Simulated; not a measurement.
# Mn2Pt2, PBE: a self-consistent calculation at fixed positions

Program: an electronic-structure code (development build), plane waves with its own PAW datasets. The cell is strained, with displaced atoms. It was generated, and needn't be a real material.

## Input

Lengths are in Å, energies in eV and positions fractional. Keys for the starting density, mixing and convergence are left out.

```yaml
crystal:
  lattice:
    - [5.499994, -0.01833, 0.10944]
    - [-0.009165, 2.714414, -0.037381]
    - [0.071018, -0.048514, 3.58558]
  atoms:
    - { symbol: Mn, position: [0.006401, 0.018087, 0.036717] }
    - { symbol: Mn, position: [0.489471, 0.033039, 0.029661] }
    - { symbol: Pt, position: [0.25252, 0.421226, 0.450524] }
    - { symbol: Pt, position: [0.757193, 0.491727, 0.470531] }
kpoints:
  mp_grid: { grid: [4, 7, 5], shift: [0.0, 0.0, 0.5] }
magnetization:
  spin_polarized: false
scf:
  occupations: { method: fermi_dirac }
  lower_state_search: "off"
hamiltonian:
  pseudopotentials: { kind: paw }
  xc: pbe
basis:
  ecutwfc: 420
```

## Result

- Free energy: -32842.4719 eV per cell, -8210.6180 eV per atom (its zero depends on the PAW datasets)
- Energy extrapolated to zero smearing: -32842.3506 eV per cell
- Valence electrons: 66
- k-points at the start of the run: 71
- Spin: not polarised

Electrons near each atom are the smooth valence density's integral over a sphere (radii in Å: Mn 1.40, Pt 1.40). The spheres may overlap, only waves up to 11 Å⁻¹ are summed, and the values aren't ionic charges.

| Atom | Electrons |
|---|---|
| Mn 1 | 15.07 |
| Mn 2 | 15.07 |
| Pt 3 | 17.44 |
| Pt 4 | 17.26 |

Long-wave Fourier components of the smooth valence density, as its integral over the cell times exp(-iG·r), in electrons:

| h k l | d, Å | Re | Im |
|---|---|---|---|
| 1 0 0 | 5.497 | 0.47 | -1.41 |
| 0 0 1 | 3.583 | -1.65 | -10.9 |
| 1 0 1 | 3.057 | -1.98 | -1.95 |
| 1 0 -1 | 2.948 | 1.13 | -0.92 |
| 2 0 0 | 2.748 | -0.26 | 1.74 |
| 0 1 0 | 2.714 | 0.82 | -8.31 |
| 1 -1 0 | 2.439 | 3.69 | -2.86 |
| 1 1 0 | 2.428 | -3.91 | -1.10 |
| 2 0 1 | 2.224 | 30.8 | -0.20 |
| 0 1 -1 | 2.192 | 30.8 | 1.16 |
| 2 0 -1 | 2.140 | 28.9 | -0.62 |
| 0 1 1 | 2.135 | 26.5 | 1.02 |
| 1 -1 1 | 2.057 | -1.97 | -1.79 |
| 1 1 -1 | 2.016 | 2.20 | 0.20 |

This state isn't known to be the ground state.
